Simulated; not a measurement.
# H4Ba2Ga4, r2SCAN with spin-orbit coupling: a self-consistent calculation at fixed positions

Program: an electronic-structure code (development build), plane waves with its own PAW datasets. The cell is strained, with displaced atoms. It was generated, and needn't be a real material.

## Input

Lengths are in Å, energies in eV and positions fractional. Keys for the starting density, mixing and convergence are left out.

```yaml
crystal:
  lattice:
    - [6.584354, 3.94353, -0.093535]
    - [-2.27773, 4.087196, 0.012302]
    - [-0.057248, -0.017685, 4.852663]
  atoms:
    - { symbol: H, position: [0.17307, 0.502398, 0.123866] }
    - { symbol: H, position: [0.668473, 0.980384, 0.128139] }
    - { symbol: H, position: [0.327918, 0.988732, 0.87404] }
    - { symbol: H, position: [0.838662, 0.474493, 0.877041] }
    - { symbol: Ba, position: [0.008462, 0.005097, 0.006847] }
    - { symbol: Ba, position: [0.502737, 0.484302, 0.99851] }
    - { symbol: Ga, position: [0.174584, 0.504119, 0.474754] }
    - { symbol: Ga, position: [0.664898, 0.990125, 0.47603] }
    - { symbol: Ga, position: [0.336162, 0.996481, 0.541193] }
    - { symbol: Ga, position: [0.847473, 0.474369, 0.522043] }
kpoints:
  mp_grid: { grid: [3, 4, 4], shift: [0.5, 0.5, 0.0] }
magnetization:
  noncollinear: true
  spin_orbit: true
scf:
  occupations: { method: gaussian, width: 0.1888 }
hamiltonian:
  pseudopotentials: { kind: paw_fr }
  xc: r2scan
basis:
  ecutwfc: 500
```

## Result

- Free energy: -27122.3608 eV per cell, -2712.2361 eV per atom (its zero depends on the PAW datasets)
- Energy extrapolated to zero smearing: -27122.3571 eV per cell
- Valence electrons: 76
- k-points at the start of the run: 24
- Spin: spinor wavefunctions, with every site's spin moment under 0.01 μB

Electrons near each atom are the smooth valence density's integral over a sphere (radii in Å: H 0.66, Ba 1.40, Ga 1.40). The spheres may overlap, only waves up to 11 Å⁻¹ are summed, and the values aren't ionic charges.

| Atom | Electrons |
|---|---|
| H 1 | 0.68 |
| H 2 | 0.68 |
| H 3 | 0.70 |
| H 4 | 0.67 |
| Ba 5 | 7.36 |
| Ba 6 | 7.36 |
| Ga 7 | 12.17 |
| Ga 8 | 12.13 |
| Ga 9 | 12.23 |
| Ga 10 | 12.11 |

Long-wave Fourier components of the smooth valence density, as its integral over the cell times exp(-iG·r), in electrons:

| h k l | d, Å | Re | Im |
|---|---|---|---|
| 1 0 0 | 7.670 | 0.10 | -1.15 |
| 0 0 1 | 4.851 | -28.8 | 0.73 |
| 0 1 0 | 4.677 | 0.15 | -1.31 |
| 1 0 -1 | 4.146 | -1.18 | 1.00 |
| 1 0 1 | 4.056 | 0.85 | -0.47 |
| 1 1 0 | 4.050 | -11.3 | -0.56 |
| 1 -1 0 | 3.938 | -14.0 | 1.62 |
| 2 0 0 | 3.835 | -11.1 | 0.73 |
| 0 1 1 | 3.377 | 0.50 | 1.00 |
| 0 1 -1 | 3.357 | -0.31 | -1.05 |
| 1 1 -1 | 3.121 | 16.4 | 0.42 |
| 1 1 1 | 3.097 | 31.3 | -0.19 |
| 1 -1 -1 | 3.084 | 18.5 | -1.32 |
| 2 0 -1 | 3.045 | 30.2 | -1.44 |

This state isn't known to be the ground state.
